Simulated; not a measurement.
# Mg2Te2, r2SCAN: a self-consistent calculation at fixed positions

Program: an electronic-structure code (development build), plane waves with its own PAW datasets. The cell is strained, with displaced atoms. It was generated, and needn't be a real material. It carries a charge of +1 e.

## Input

Lengths are in Å, energies in eV and positions fractional. Keys for the starting density, mixing and convergence are left out.

```yaml
crystal:
  lattice:
    - [2.389838, 3.951621, 0.071453]
    - [-2.208569, 3.846965, 0.088697]
    - [-0.027964, 0.149944, 7.61338]
  atoms:
    - { symbol: Mg, position: [0.274519, 0.304648, 0.973768], spin: 0.25 }
    - { symbol: Mg, position: [0.634884, 0.720209, 0.504043], spin: 0.25 }
    - { symbol: Te, position: [0.365232, 0.242269, 0.344957], spin: 0.25 }
    - { symbol: Te, position: [0.677068, 0.715184, 0.876751], spin: 0.25 }
kpoints:
  mp_grid: { grid: [5, 5, 3], shift: [0.0, 0.5, 0.5] }
magnetization:
  spin_polarized: true
scf:
  occupations: { method: fermi_dirac, width: 0.032 }
hamiltonian:
  pseudopotentials: { kind: paw }
  xc: r2scan
basis:
  ecutwfc: 500
total_charge: 1.0
```

## Result

- Free energy: -17849.0429 eV per cell, -4462.2607 eV per atom (its zero depends on the PAW datasets)
- Energy extrapolated to zero smearing: -17849.0383 eV per cell
- Valence electrons: 51
- k-points at the start of the run: 38
- Spin: collinear
- Total spin moment of the cell: about 0.8 μB

Electrons near each atom are the smooth valence density's integral over a sphere (radii in Å: Mg 1.40, Te 1.40). The spheres may overlap, only waves up to 11 Å⁻¹ are summed, and the values aren't ionic charges. The spin moments are the program's own, from other spheres that don't overlap.

| Atom | Electrons | Spin moment, μB |
|---|---|---|
| Mg 1 | 8.94 | 0.00 |
| Mg 2 | 8.90 | 0.00 |
| Te 3 | 14.11 | 0.15 |
| Te 4 | 14.18 | 0.09 |

Long-wave Fourier components of the smooth valence density, as the integral over the cell of the density times exp(-iG·r), in electrons:

| h k l | d, Å | Re | Im |
|---|---|---|---|
| 0 0 1 | 7.609 | 2.13 | -0.13 |
| 1 0 0 | 4.040 | -19.3 | -0.13 |
| 1 1 0 | 3.894 | -29.5 | -2.44 |
| 0 1 0 | 3.880 | -5.84 | 0.10 |
| 0 0 2 | 3.804 | 11.0 | 23.8 |
| 1 0 1 | 3.588 | -7.92 | 0.79 |
| 1 0 -1 | 3.549 | 16.8 | -3.76 |
| 1 1 1 | 3.525 | 6.61 | 0.72 |
| 0 1 1 | 3.495 | -18.1 | -3.39 |
| 0 1 -1 | 3.418 | 11.7 | 1.46 |
| 1 1 -1 | 3.411 | -12.7 | 1.13 |
| 1 0 2 | 2.788 | -2.82 | -8.10 |
| 1 1 2 | 2.778 | -8.50 | -19.3 |
| 0 1 2 | 2.755 | -1.56 | 1.85 |

This state isn't known to be the ground state.
